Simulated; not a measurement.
# Lu2Fe4O8, PBE +U: a self-consistent calculation at fixed positions

Program: an electronic-structure code (development build), plane waves with its own PAW datasets. The cell matches entry 9007824 of the Crystallography Open Database, at 0.966 times its volume per atom.

## Input

Lengths are in Å, energies in eV and positions fractional. Keys for the starting density, mixing and convergence are left out.

```yaml
crystal:
  lattice:
    - [1.70033411, -0.98168275, 16.65773924]
    - [-1.70033411, 0.98169264, 8.32886962]
    - [1.70033411, 2.94506802, 0.0]
  atoms:
    - { symbol: Lu, position: [0.0, 0.0, 0.0], spin: 0.0 }
    - { symbol: Lu, position: [0.5, 0.0, 0.5], spin: 0.0 }
    - { symbol: Fe, position: [0.21518, 0.21518, 0.0], spin: 4.0 }
    - { symbol: Fe, position: [0.71518, 0.21518, 0.5], spin: -4.0 }
    - { symbol: Fe, position: [0.28482, 0.78482, 0.5], spin: 4.0 }
    - { symbol: Fe, position: [0.78482, 0.78482, 0.0], spin: -4.0 }
    - { symbol: O, position: [0.1281, 0.1281, 0.0], spin: 0.0 }
    - { symbol: O, position: [0.6281, 0.1281, 0.5], spin: 0.0 }
    - { symbol: O, position: [0.3719, 0.8719, 0.5], spin: 0.0 }
    - { symbol: O, position: [0.8719, 0.8719, 0.0], spin: 0.0 }
    - { symbol: O, position: [0.2926, 0.2926, 0.0], spin: 0.0 }
    - { symbol: O, position: [0.7926, 0.2926, 0.5], spin: 0.0 }
    - { symbol: O, position: [0.2074, 0.7074, 0.5], spin: 0.0 }
    - { symbol: O, position: [0.7074, 0.7074, 0.0], spin: 0.0 }
kpoints:
  mp_grid: { grid: [3, 6, 5], shift: [0.5, 0.0, 0.0] }
magnetization:
  spin_polarized: true
scf:
  occupations: { method: gaussian, width: 0.1319 }
hamiltonian:
  pseudopotentials: { kind: paw }
  xc: pbe
  hubbard:
    projectors: all-electron-ortho-atomic
    sites: [{ species: Fe, l: d, u: 6.76, j: 0.76 }]
basis:
  ecutwfc: 420
```

## Result

- Free energy: -51925.4573 eV per cell, -3708.9612 eV per atom (its zero depends on the PAW datasets)
- Energy extrapolated to zero smearing: -51925.4573 eV per cell
- Valence electrons: 162
- k-points at the start of the run: 46 (the crystal's symmetry wasn't imposed)
- Spin: collinear
- Total spin moment of the cell: about 2.0 μB

Electrons near each atom are the smooth valence density's integral over a sphere (radii in Å: Lu 1.40, Fe 1.40, O 0.95). The spheres may overlap, only waves up to 11 Å⁻¹ are summed, and the values aren't ionic charges. The spin moments are the program's own, from other spheres that don't overlap.

| Atom | Electrons | Spin moment, μB |
|---|---|---|
| Lu 1 | 23.20 | 0.00 |
| Lu 2 | 23.20 | 0.00 |
| Fe 3 | 15.69 | 3.82 |
| Fe 4 | 15.91 | -3.23 |
| Fe 5 | 15.69 | 3.82 |
| Fe 6 | 15.91 | -3.23 |
| O 7 | 5.76 | 0.23 |
| O 8 | 5.75 | 0.08 |
| O 9 | 5.76 | 0.23 |
| O 10 | 5.75 | 0.08 |
| O 11 | 5.80 | 0.11 |
| O 12 | 5.80 | -0.01 |
| O 13 | 5.80 | 0.11 |
| O 14 | 5.80 | -0.01 |

Long-wave Fourier components of the smooth valence density, as its integral over the cell times exp(-iG·r), in electrons:

| h k l | d, Å | Re | Im |
|---|---|---|---|
| 2 1 0 | 8.329 | 9.54 | 0.00 |
| 1 0 0 | 5.733 | 0.00 | 0.40 |
| 1 1 0 | 5.328 | 0.00 | 0.17 |
| 3 1 0 | 4.285 | 0.00 | -0.19 |
| 4 2 0 | 4.164 | 30.1 | 0.00 |
| 3 2 0 | 3.811 | 0.00 | 0.08 |
| 2 1 1 | 3.148 | -0.02 | -0.37 |
| 2 1 -1 | 3.148 | 0.02 | -0.37 |
| 5 2 0 | 3.053 | 0.00 | -0.06 |
| 1 0 -1 | 2.925 | 51.3 | -0.10 |
| 0 1 0 | 2.925 | 51.2 | 0.00 |
| 1 0 1 | 2.925 | 51.3 | 0.10 |
| 1 1 1 | 2.866 | -22.2 | -0.04 |
| 2 0 0 | 2.866 | -22.1 | 0.00 |

This state isn't known to be the ground state.
